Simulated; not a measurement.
# Au2Se6Cs2, r2SCAN: a self-consistent calculation at fixed positions

Program: an electronic-structure code (development build), plane waves with its own PAW datasets. The cell matches entry 1510105 of the Crystallography Open Database, at 0.962 times its volume per atom.

## Input

Lengths are in Å, energies in eV and positions fractional. Keys for the starting density, mixing and convergence are left out.

```yaml
crystal:
  lattice:
    - [3.19989326, 6.80600464, 0.0]
    - [3.19989326, -6.80600464, 0.0]
    - [2.85009157, 0.0, -6.99440496]
  atoms:
    - { symbol: Au, position: [0.578, 0.422, 0.75] }
    - { symbol: Au, position: [0.422, 0.578, 0.25] }
    - { symbol: Se, position: [0.195, 0.805, 0.75] }
    - { symbol: Se, position: [0.805, 0.195, 0.25] }
    - { symbol: Se, position: [0.8047, 0.6273, 0.9443] }
    - { symbol: Se, position: [0.3727, 0.1953, 0.5557] }
    - { symbol: Se, position: [0.1953, 0.3727, 0.0557] }
    - { symbol: Se, position: [0.6273, 0.8047, 0.4443] }
    - { symbol: Cs, position: [0.1476, 0.8524, 0.25] }
    - { symbol: Cs, position: [0.8524, 0.1476, 0.75] }
kpoints:
  mp_grid: { grid: [4, 4, 3], shift: [0.0, 0.0, 0.5] }
magnetization:
  spin_polarized: false
scf:
  occupations: { method: fermi_dirac }
  lower_state_search: "off"
hamiltonian:
  pseudopotentials: { kind: paw }
  xc: r2scan
basis:
  ecutwfc: 500
```

## Result

- Free energy: -70573.2498 eV per cell, -7057.3250 eV per atom (its zero depends on the PAW datasets)
- Energy extrapolated to zero smearing: -70573.2498 eV per cell
- Valence electrons: 152
- k-points at the start of the run: 17
- Spin: not polarised

Electrons near each atom are the smooth valence density's integral over a sphere (radii in Å: Au 1.40, Se 1.40, Cs 1.40). The spheres may overlap, only waves up to 11 Å⁻¹ are summed, and the values aren't ionic charges.

| Atom | Electrons |
|---|---|
| Au 1 | 17.98 |
| Au 2 | 17.98 |
| Se 3 | 15.06 |
| Se 4 | 15.06 |
| Se 5 | 15.15 |
| Se 6 | 15.15 |
| Se 7 | 15.15 |
| Se 8 | 15.15 |
| Cs 9 | 6.69 |
| Cs 10 | 6.69 |

Long-wave Fourier components of the smooth valence density, as the integral over the cell of the density times exp(-iG·r), in electrons:

| h k l | d, Å | Re | Im |
|---|---|---|---|
| 1 -1 0 | 6.806 | 18.5 | 0.00 |
| 0 1 0 | 5.434 | -21.9 | 0.00 |
| 1 0 0 | 5.434 | -21.9 | 0.00 |
| 0 1 1 | 5.263 | -26.2 | 0.00 |
| 1 0 1 | 5.263 | 26.2 | 0.00 |
| 1 -1 1 | 4.878 | 49.1 | 0.00 |
| 1 -1 -1 | 4.878 | -49.1 | 0.00 |
| 0 1 -1 | 3.714 | -22.3 | 0.00 |
| 1 0 -1 | 3.714 | 22.3 | 0.00 |
| 1 -2 0 | 3.603 | -29.6 | 0.00 |
| 2 -1 0 | 3.603 | -29.6 | 0.00 |
| 0 1 2 | 3.553 | -21.3 | 0.00 |
| 1 0 2 | 3.553 | -21.3 | 0.00 |
| 1 -2 -1 | 3.552 | 1.26 | 0.00 |

This state isn't known to be the ground state.
